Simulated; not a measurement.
# N3Ca3B, r2SCAN: a self-consistent calculation at fixed positions

Program: an electronic-structure code (development build), plane waves with its own PAW datasets. The cell matches entry 1511018 of the Crystallography Open Database, at 1.017 times its volume per atom.

## Input

Lengths are in Å, energies in eV and positions fractional. Keys for the starting density, mixing and convergence are left out.

```yaml
crystal:
  lattice:
    - [3.56935053, 0.0, 0.0]
    - [0.0, 3.56935053, 0.0]
    - [0.0, 0.0, 8.25976715]
  atoms:
    - { symbol: "N", position: [0.0, 0.0, 0.3354] }
    - { symbol: "N", position: [0.0, 0.0, 0.6646] }
    - { symbol: Ca, position: [0.5, 0.5, 0.2778] }
    - { symbol: Ca, position: [0.5, 0.5, 0.7222] }
    - { symbol: "N", position: [0.5, 0.5, 0.0] }
    - { symbol: Ca, position: [0.0, 0.0, 0.0] }
    - { symbol: B, position: [0.0, 0.0, 0.5] }
kpoints:
  mp_grid: { grid: [5, 5, 2], shift: [0.0, 0.0, 0.5] }
magnetization:
  spin_polarized: false
scf:
  occupations: { method: fermi_dirac }
  lower_state_search: "off"
hamiltonian:
  pseudopotentials: { kind: paw }
  xc: r2scan
basis:
  ecutwfc: 500
```

## Result

- Free energy: -6784.8518 eV per cell, -969.2645 eV per atom (its zero depends on the PAW datasets)
- Energy extrapolated to zero smearing: -6784.8514 eV per cell
- Valence electrons: 48
- k-points at the start of the run: 6
- Spin: not polarised

Electrons near each atom are the smooth valence density's integral over a sphere (radii in Å: N 1.02, Ca 1.40, B 1.15). The spheres may overlap, only waves up to 11 Å⁻¹ are summed, and the values aren't ionic charges.

| Atom | Electrons |
|---|---|
| N 1 | 5.09 |
| N 2 | 5.09 |
| Ca 3 | 8.59 |
| Ca 4 | 8.59 |
| N 5 | 4.79 |
| Ca 6 | 8.55 |
| B 7 | 4.29 |

Long-wave Fourier components of the smooth valence density, as its integral over the cell times exp(-iG·r), in electrons:

| h k l | d, Å | Re | Im |
|---|---|---|---|
| 0 0 1 | 8.260 | 3.33 | 0.00 |
| 0 0 2 | 4.130 | -3.99 | 0.00 |
| 0 1 0 | 3.569 | -0.93 | 0.00 |
| 1 0 0 | 3.569 | -0.93 | 0.00 |
| 0 1 1 | 3.276 | -1.09 | 0.00 |
| 0 1 -1 | 3.276 | -1.09 | 0.00 |
| 1 0 1 | 3.276 | -1.09 | 0.00 |
| 1 0 -1 | 3.276 | -1.09 | 0.00 |
| 0 0 3 | 2.753 | 19.6 | 0.00 |
| 0 1 2 | 2.700 | 9.64 | 0.00 |
| 0 1 -2 | 2.700 | 9.64 | 0.00 |
| 1 0 2 | 2.700 | 9.64 | 0.00 |
| 1 0 -2 | 2.700 | 9.64 | 0.00 |
| 1 1 0 | 2.524 | 24.3 | 0.00 |

This state isn't known to be the ground state.
